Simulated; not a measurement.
# AgSm3, PBE: a self-consistent calculation at fixed positions

Program: an electronic-structure code (development build), plane waves with its own PAW datasets. The cell is a known structure type with other elements put in, then strained and with its atoms displaced. It was generated, and needn't be a real material.

## Input

Lengths are in Å, energies in eV and positions fractional. Keys for the starting density, mixing and convergence are left out.

```yaml
crystal:
  lattice:
    - [5.315299, 0.131307, -0.042268]
    - [0.131307, 5.255613, 0.039255]
    - [-0.036899, 0.034268, 4.494195]
  atoms:
    - { symbol: Ag, position: [0.995579, 0.993876, 0.011159] }
    - { symbol: Sm, position: [0.507844, 0.501333, 0.997702] }
    - { symbol: Sm, position: [0.986372, 0.522875, 0.489496] }
    - { symbol: Sm, position: [0.499333, 0.993916, 0.509859] }
kpoints:
  mp_grid: { grid: [4, 4, 4], shift: [0.0, 0.0, 0.0] }
magnetization:
  spin_polarized: false
scf:
  occupations: { method: fermi_dirac }
  lower_state_search: "off"
hamiltonian:
  pseudopotentials: { kind: paw }
  xc: pbe
basis:
  ecutwfc: 420
```

## Result

- Free energy: -32310.6832 eV per cell, -8077.6708 eV per atom (its zero depends on the PAW datasets)
- Energy extrapolated to zero smearing: -32309.5268 eV per cell
- Valence electrons: 67
- k-points at the start of the run: 36
- Spin: not polarised

Electrons near each atom are the smooth valence density's integral over a sphere (radii in Å: Ag 1.40, Sm 1.40). The spheres may overlap, only waves up to 11 Å⁻¹ are summed, and the values aren't ionic charges.

| Atom | Electrons |
|---|---|
| Ag 1 | 17.97 |
| Sm 2 | 13.75 |
| Sm 3 | 13.70 |
| Sm 4 | 13.70 |

Long-wave Fourier components of the smooth valence density, as its integral over the cell times exp(-iG·r), in electrons:

| h k l | d, Å | Re | Im |
|---|---|---|---|
| 1 0 0 | 5.310 | 3.78 | 2.14 |
| 0 1 0 | 5.250 | 3.95 | 3.06 |
| 0 0 1 | 4.493 | 4.03 | -0.99 |
| 1 1 0 | 3.830 | 4.10 | 0.51 |
| 1 -1 0 | 3.644 | 4.43 | -2.54 |
| 1 0 -1 | 3.459 | 4.10 | 2.43 |
| 0 1 1 | 3.441 | 4.14 | -1.02 |
| 1 0 1 | 3.402 | 4.27 | -2.28 |
| 0 1 -1 | 3.388 | 3.94 | -1.26 |
| 1 1 -1 | 2.916 | 37.3 | 0.92 |
| 1 1 1 | 2.914 | 37.5 | -0.50 |
| 1 -1 -1 | 2.862 | 36.7 | 1.83 |
| 1 -1 1 | 2.800 | 35.7 | 0.39 |
| 2 0 0 | 2.655 | 34.1 | 1.23 |

This state isn't known to be the ground state.
